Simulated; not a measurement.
# Si6Y10, r2SCAN: a self-consistent calculation at fixed positions

Program: an electronic-structure code (development build), plane waves with its own PAW datasets. The cell is a known structure type with other elements put in, then strained and with its atoms displaced. It was generated, and needn't be a real material.

## Input

Lengths are in Å, energies in eV and positions fractional. Keys for the starting density, mixing and convergence are left out.

```yaml
crystal:
  lattice:
    - [8.483404, 0.037337, -0.001809]
    - [-4.209367, 7.408027, -0.101577]
    - [-0.001328, -0.086884, 6.114581]
  atoms:
    - { symbol: Si, position: [0.602756, 0.007591, 0.192392] }
    - { symbol: Si, position: [0.668545, 0.672399, 0.780808] }
    - { symbol: Si, position: [0.981316, 0.583051, 0.221331] }
    - { symbol: Si, position: [0.399545, 0.038582, 0.789768] }
    - { symbol: Si, position: [0.389403, 0.341237, 0.258626] }
    - { symbol: Si, position: [0.976025, 0.335526, 0.761363] }
    - { symbol: "Y", position: [0.21401, 0.940523, 0.204396] }
    - { symbol: "Y", position: [0.248521, 0.215463, 0.674464] }
    - { symbol: "Y", position: [0.034163, 0.194673, 0.180967] }
    - { symbol: "Y", position: [0.73469, 0.971736, 0.772789] }
    - { symbol: "Y", position: [0.742279, 0.710219, 0.29326] }
    - { symbol: "Y", position: [0.958359, 0.732102, 0.721302] }
    - { symbol: "Y", position: [0.375248, 0.670959, 0.973729] }
    - { symbol: "Y", position: [0.675657, 0.323139, 0.483862] }
    - { symbol: "Y", position: [0.69582, 0.3515, 0.999853] }
    - { symbol: "Y", position: [0.359356, 0.676558, 0.469677] }
kpoints:
  mp_grid: { grid: [3, 3, 3], shift: [0.5, 0.5, 0.0] }
magnetization:
  spin_polarized: false
scf:
  occupations: { method: fermi_dirac, width: 0.0551 }
  lower_state_search: "off"
hamiltonian:
  pseudopotentials: { kind: paw }
  xc: r2scan
basis:
  ecutwfc: 500
```

## Result

- Free energy: -42436.0913 eV per cell, -2652.2557 eV per atom (its zero depends on the PAW datasets)
- Energy extrapolated to zero smearing: -42436.0386 eV per cell
- Valence electrons: 134
- k-points at the start of the run: 14
- Spin: not polarised

Electrons near each atom are the smooth valence density's integral over a sphere (radii in Å: Si 1.40, Y 1.40). The spheres may overlap, only waves up to 11 Å⁻¹ are summed, and the values aren't ionic charges.

| Atom | Electrons |
|---|---|
| Si 1 | 3.32 |
| Si 2 | 3.90 |
| Si 3 | 3.44 |
| Si 4 | 3.37 |
| Si 5 | 3.43 |
| Si 6 | 3.26 |
| Y 7 | 8.94 |
| Y 8 | 8.95 |
| Y 9 | 8.85 |
| Y 10 | 9.16 |
| Y 11 | 8.94 |
| Y 12 | 9.10 |
| Y 13 | 9.00 |
| Y 14 | 8.97 |
| Y 15 | 9.10 |
| Y 16 | 8.89 |

Long-wave Fourier components of the smooth valence density, as the integral over the cell of the density times exp(-iG·r), in electrons:

| h k l | d, Å | Re | Im |
|---|---|---|---|
| 0 1 0 | 7.424 | 0.14 | 4.27 |
| 1 0 0 | 7.394 | -3.77 | 5.83 |
| 1 -1 0 | 7.338 | 3.71 | -3.90 |
| 0 0 1 | 6.113 | 2.61 | -0.67 |
| 0 1 -1 | 4.785 | 3.41 | -3.29 |
| 1 0 -1 | 4.744 | 6.54 | 1.48 |
| 1 -1 1 | 4.729 | -7.55 | 4.50 |
| 1 0 1 | 4.679 | -2.83 | 0.71 |
| 1 -1 -1 | 4.666 | -1.00 | 4.17 |
| 0 1 1 | 4.655 | 3.66 | 1.36 |
| 1 1 0 | 4.291 | 6.39 | -9.34 |
| 1 -2 0 | 4.259 | 10.9 | 2.64 |
| 2 -1 0 | 4.242 | 15.1 | -9.52 |
| 0 2 0 | 3.712 | -23.8 | -4.76 |

This state isn't known to be the ground state.
